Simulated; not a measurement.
# Au2H8Rb4, a composed functional: a self-consistent calculation at fixed positions

Program: an electronic-structure code (development build), plane waves with its own PAW datasets. The cell is a known structure type with other elements put in, then strained and with its atoms displaced. It was generated, and needn't be a real material.

## Input

Lengths are in Å, energies in eV and positions fractional. Keys for the starting density, mixing and convergence are left out.

```yaml
crystal:
  lattice:
    - [6.052028, 0.052993, -0.011482]
    - [0.052993, 6.051486, -0.062959]
    - [-0.01674, -0.091786, 8.755197]
  atoms:
    - { symbol: Au, position: [0.98796, 0.982327, 4.1e-05] }
    - { symbol: Au, position: [0.483607, 0.501708, 0.501405] }
    - { symbol: H, position: [0.173009, 0.201656, 0.985392] }
    - { symbol: H, position: [0.308371, 0.702765, 0.509931] }
    - { symbol: H, position: [0.788346, 0.762662, 0.006083] }
    - { symbol: H, position: [0.682206, 0.305297, 0.496356] }
    - { symbol: H, position: [0.024311, 0.995944, 0.19157] }
    - { symbol: H, position: [0.505411, 0.480768, 0.684144] }
    - { symbol: H, position: [0.521119, 0.499121, 0.29771] }
    - { symbol: H, position: [0.004411, 0.987443, 0.789322] }
    - { symbol: Rb, position: [0.995539, 0.488927, 0.240849] }
    - { symbol: Rb, position: [0.983127, 0.501174, 0.740722] }
    - { symbol: Rb, position: [0.515029, 0.021894, 0.257097] }
    - { symbol: Rb, position: [0.509336, 0.996883, 0.752656] }
kpoints:
  mp_grid: { grid: [3, 3, 2], shift: [0.5, 0.0, 0.5] }
magnetization:
  spin_polarized: false
scf:
  occupations: { method: cold, width: 0.1341 }
  lower_state_search: "off"
hamiltonian:
  pseudopotentials: { kind: paw }
  xc:
    exchange: { pbe: { weight: 1.0, kappa: 0.712, mu: 0.1867 } }
    correlation: pbesol
basis:
  ecutwfc: 420
```

## Result

- Free energy: -39363.6484 eV per cell, -2811.6892 eV per atom (its zero depends on the PAW datasets)
- Energy extrapolated to zero smearing: -39363.6499 eV per cell
- Valence electrons: 82
- k-points at the start of the run: 9
- Spin: not polarised

Electrons near each atom are the smooth valence density's integral over a sphere (radii in Å: Au 1.40, H 0.66, Rb 1.40). The spheres may overlap, only waves up to 11 Å⁻¹ are summed, and the values aren't ionic charges.

| Atom | Electrons |
|---|---|
| Au 1 | 18.00 |
| Au 2 | 18.22 |
| H 3 | 0.63 |
| H 4 | 0.71 |
| H 5 | 0.62 |
| H 6 | 0.67 |
| H 7 | 0.66 |
| H 8 | 0.70 |
| H 9 | 0.62 |
| H 10 | 0.61 |
| Rb 11 | 7.45 |
| Rb 12 | 7.45 |
| Rb 13 | 7.45 |
| Rb 14 | 7.45 |

Long-wave Fourier components of the smooth valence density, as its integral over the cell times exp(-iG·r), in electrons:

| h k l | d, Å | Re | Im |
|---|---|---|---|
| 0 0 1 | 8.754 | -0.28 | 0.24 |
| 1 0 0 | 6.051 | 0.05 | 1.60 |
| 0 1 0 | 6.050 | -0.36 | 0.83 |
| 0 1 -1 | 5.026 | 34.8 | 1.70 |
| 1 0 -1 | 4.986 | 34.1 | 2.86 |
| 1 0 1 | 4.970 | 33.9 | 2.71 |
| 0 1 1 | 4.929 | 31.7 | 1.74 |
| 0 0 2 | 4.377 | 6.98 | -1.22 |
| 1 1 0 | 4.316 | 9.74 | 4.13 |
| 1 -1 0 | 4.242 | 10.1 | 0.42 |
| 1 1 -1 | 3.898 | -3.94 | 0.94 |
| 1 1 1 | 3.845 | -2.36 | 0.89 |
| 1 -1 1 | 3.835 | 3.14 | -1.71 |
| 1 -1 -1 | 3.799 | 3.02 | -2.05 |

This state isn't known to be the ground state.
